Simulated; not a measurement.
# Cu2Bi4S7K2, PBE: a self-consistent calculation at fixed positions

Program: an electronic-structure code (development build), plane waves with its own PAW datasets. The cell is a crystal's, with a point defect. It was generated, and needn't be a real material.

## Input

Lengths are in Å, energies in eV and positions fractional. Keys for the starting density, mixing and convergence are left out.

```yaml
crystal:
  lattice:
    - [4.113991, 0.077517, -0.07357]
    - [1.924475, -6.643156, -0.018829]
    - [0.260481, 0.037186, -14.536774]
  atoms:
    - { symbol: Cu, position: [0.101837, 0.726188, 0.520586] }
    - { symbol: Cu, position: [0.91364, 0.278466, 0.013613] }
    - { symbol: Bi, position: [0.400059, 0.230974, 0.825857] }
    - { symbol: Bi, position: [0.610795, 0.769904, 0.336021] }
    - { symbol: S, position: [0.29753, 0.450598, 0.375937] }
    - { symbol: S, position: [0.268857, 0.482077, 0.646266] }
    - { symbol: S, position: [0.752173, 0.537816, 0.15796] }
    - { symbol: Bi, position: [0.639562, 0.692572, 0.699108] }
    - { symbol: Bi, position: [0.309132, 0.306948, 0.197719] }
    - { symbol: S, position: [0.965612, 0.999431, 0.776404] }
    - { symbol: S, position: [0.952977, 0.084144, 0.268733] }
    - { symbol: K, position: [0.039981, 0.81378, 0.998505] }
    - { symbol: K, position: [0.841353, 0.222137, 0.493049] }
    - { symbol: S, position: [0.429427, 0.121893, 0.0119] }
    - { symbol: S, position: [0.497323, 0.907763, 0.499706] }
kpoints:
  mp_grid: { grid: [5, 3, 2], shift: [0.5, 0.0, 0.0] }
magnetization:
  spin_polarized: false
scf:
  occupations: { method: gaussian, width: 0.2142 }
  lower_state_search: "off"
hamiltonian:
  pseudopotentials: { kind: paw }
  xc: pbe
total_charge: 2
basis:
  ecutwfc: 420
```

## Result

- Free energy: -72245.0452 eV per cell, -4816.3363 eV per atom (its zero depends on the PAW datasets)
- Energy extrapolated to zero smearing: -72244.9655 eV per cell
- Valence electrons: 156
- k-points at the start of the run: 16
- Spin: not polarised

Electrons near each atom are the smooth valence density's integral over a sphere (radii in Å: Cu 1.40, Bi 1.40, S 1.32, K 1.40). The spheres may overlap, only waves up to 11 Å⁻¹ are summed, and the values aren't ionic charges.

| Atom | Electrons |
|---|---|
| Cu 1 | 18.34 |
| Cu 2 | 18.45 |
| Bi 3 | 12.61 |
| Bi 4 | 12.51 |
| S 5 | 5.12 |
| S 6 | 5.27 |
| S 7 | 5.26 |
| Bi 8 | 12.61 |
| Bi 9 | 12.69 |
| S 10 | 5.20 |
| S 11 | 5.17 |
| K 12 | 7.84 |
| K 13 | 7.85 |
| S 14 | 5.38 |
| S 15 | 5.30 |

Long-wave Fourier components of the smooth valence density, as its integral over the cell times exp(-iG·r), in electrons:

| h k l | d, Å | Re | Im |
|---|---|---|---|
| 0 0 1 | 14.530 | -4.85 | -3.92 |
| 0 0 2 | 7.265 | 13.3 | -2.91 |
| 0 1 0 | 6.678 | -4.63 | -4.79 |
| 0 1 -1 | 6.078 | 11.5 | -47.0 |
| 0 1 1 | 6.058 | -2.59 | -39.5 |
| 0 1 -2 | 4.927 | 2.21 | -12.7 |
| 0 1 2 | 4.906 | 8.24 | 16.0 |
| 0 0 3 | 4.843 | 2.72 | -4.01 |
| 1 0 0 | 3.971 | 9.18 | -2.07 |
| 0 1 -3 | 3.929 | -1.88 | 8.42 |
| 0 1 3 | 3.913 | -3.34 | 9.81 |
| 1 1 0 | 3.886 | -3.59 | 3.08 |
| 1 0 1 | 3.866 | 6.88 | 2.98 |
| 1 0 -1 | 3.796 | 5.48 | 7.19 |

This state isn't known to be the ground state.
